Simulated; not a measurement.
# PClBa2, a composed functional: a self-consistent calculation at fixed positions

Program: an electronic-structure code (development build), plane waves with its own PAW datasets. The cell matches entry 1541841 of the Crystallography Open Database, at 1.011 times its volume per atom.

## Input

Lengths are in Å, energies in eV and positions fractional. Keys for the starting density, mixing and convergence are left out.

```yaml
crystal:
  lattice:
    - [2.323992, 4.025268, 0.0]
    - [-2.323992, 4.025268, 0.0]
    - [-2.323992, 1.341753, 7.597761]
  atoms:
    - { symbol: P, position: [0.5, 0.0, 0.5] }
    - { symbol: Cl, position: [0.0, 0.0, 0.0] }
    - { symbol: Ba, position: [0.245, 0.51, 0.735] }
    - { symbol: Ba, position: [0.755, 0.49, 0.265] }
kpoints:
  mp_grid: { grid: [3, 3, 1], shift: [0, 0, 0] }
magnetization:
  spin_polarized: false
scf:
  occupations: { method: fermi_dirac, width: 0.0619 }
hamiltonian:
  pseudopotentials: { kind: paw }
  xc:
    exchange: pbe
    correlation: pbe
    exx: { coeff: 0.435, omega: 0.299 }
basis:
  ecutwfc: 420
```

## Result

The hybrid ran on the mesh above. Its free energy and density were then corrected to a 5×5×3 mesh, by adding the change that a PBE run showed between the two meshes.

- Free energy: -13760.2581 eV per cell, -3440.0645 eV per atom (its zero depends on the PAW datasets)
- Valence electrons: 32
- k-points at the start of the run: 4
- Spin: not polarised

Electrons near each atom are the smooth valence density's integral over a sphere (radii in Å: P 1.39, Cl 1.28, Ba 1.40). The spheres may overlap, only waves up to 11 Å⁻¹ are summed, and the values aren't ionic charges.

| Atom | Electrons |
|---|---|
| P 1 | 4.42 |
| Cl 2 | 6.25 |
| Ba 3 | 7.34 |
| Ba 4 | 7.34 |

Long-wave Fourier components of the smooth valence density, as its integral over the cell times exp(-iG·r), in electrons:

| h k l | d, Å | Re | Im |
|---|---|---|---|
| 0 0 1 | 7.598 | 0.08 | 0.00 |
| 1 1 0 | 3.964 | 2.10 | 0.00 |
| 0 1 1 | 3.964 | 2.10 | 0.00 |
| 1 0 0 | 3.964 | 2.10 | 0.00 |
| 0 0 2 | 3.799 | -2.12 | 0.00 |
| 1 1 1 | 3.796 | -2.19 | 0.00 |
| 0 1 0 | 3.796 | -2.19 | 0.00 |
| 1 0 -1 | 3.796 | -2.19 | 0.00 |
| 0 1 2 | 3.288 | 14.2 | 0.00 |
| 1 1 -1 | 3.288 | 14.2 | 0.00 |
| 1 0 1 | 3.288 | 14.2 | 0.00 |
| 1 0 -2 | 3.017 | 2.80 | 0.00 |
| 1 1 2 | 3.017 | 2.80 | 0.00 |
| 0 1 -1 | 3.017 | 2.80 | 0.00 |

This state isn't known to be the ground state.
